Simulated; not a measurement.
# Te2SbCd, a composed functional +U: a self-consistent calculation at fixed positions

Program: an electronic-structure code (development build), plane waves with its own PAW datasets. The cell is a known structure type with other elements put in, then strained and with its atoms displaced. It was generated, and needn't be a real material.

## Input

Lengths are in Å, energies in eV and positions fractional. Keys for the starting density, mixing and convergence are left out.

```yaml
crystal:
  lattice:
    - [2.157359, 3.743669, 0.000825]
    - [-2.169748, 3.750822, -0.014977]
    - [0.03187, -2.512503, 7.580784]
  atoms:
    - { symbol: Te, position: [0.152713, 0.319067, 0.749889] }
    - { symbol: Te, position: [0.689596, 0.785566, 0.262565] }
    - { symbol: Sb, position: [0.519709, 0.480929, 0.439774] }
    - { symbol: Cd, position: [0.885079, 0.034842, 0.022821] }
kpoints:
  mp_grid: { grid: [5, 5, 3], shift: [0.5, 0.5, 0.0] }
magnetization:
  spin_polarized: false
scf:
  occupations: { method: fermi_dirac }
  lower_state_search: "off"
hamiltonian:
  pseudopotentials: { kind: paw }
  xc: { exchange: r2scan, correlation: pbesol }
  hubbard:
    projectors: all-electron-ortho-atomic
    sites: [{ species: Cd, l: d, u_eff: 3.47 }]
basis:
  ecutwfc: 500
```

## Result

- Free energy: -28793.3101 eV per cell, -7198.3275 eV per atom (its zero depends on the PAW datasets)
- Energy extrapolated to zero smearing: -28793.2672 eV per cell
- Valence electrons: 67
- k-points at the start of the run: 38
- Spin: not polarised

Electrons near each atom are the smooth valence density's integral over a sphere (radii in Å: Te 1.40, Sb 1.40, Cd 1.40). The spheres may overlap, only waves up to 11 Å⁻¹ are summed, and the values aren't ionic charges.

| Atom | Electrons |
|---|---|
| Te 1 | 14.02 |
| Te 2 | 14.26 |
| Sb 3 | 13.05 |
| Cd 4 | 18.58 |

Eigenvalues of the Hubbard occupation matrices (for one spin):

- Cd 4 4d: 1.00 1.00 1.00 1.00 1.00

Long-wave Fourier components of the smooth valence density, as its integral over the cell times exp(-iG·r), in electrons:

| h k l | d, Å | Re | Im |
|---|---|---|---|
| 0 0 1 | 7.576 | 4.67 | -7.44 |
| 0 0 2 | 3.788 | -0.05 | 4.52 |
| 1 1 -1 | 3.700 | 3.19 | 13.0 |
| 0 1 0 | 3.698 | 2.39 | -3.72 |
| 1 0 0 | 3.695 | 3.47 | 12.4 |
| 0 1 -1 | 3.572 | 4.17 | 2.39 |
| 1 1 0 | 3.555 | 1.91 | 3.56 |
| 1 0 -1 | 3.550 | -0.01 | -4.33 |
| 1 1 -2 | 3.134 | 35.2 | 8.27 |
| 1 0 1 | 3.131 | 37.7 | 18.4 |
| 0 1 1 | 3.120 | 38.9 | -7.51 |
| 0 1 -2 | 2.906 | 9.43 | 5.22 |
| 1 1 1 | 2.886 | 5.17 | 1.58 |
| 1 0 -2 | 2.883 | 1.01 | 17.3 |

This state isn't known to be the ground state.
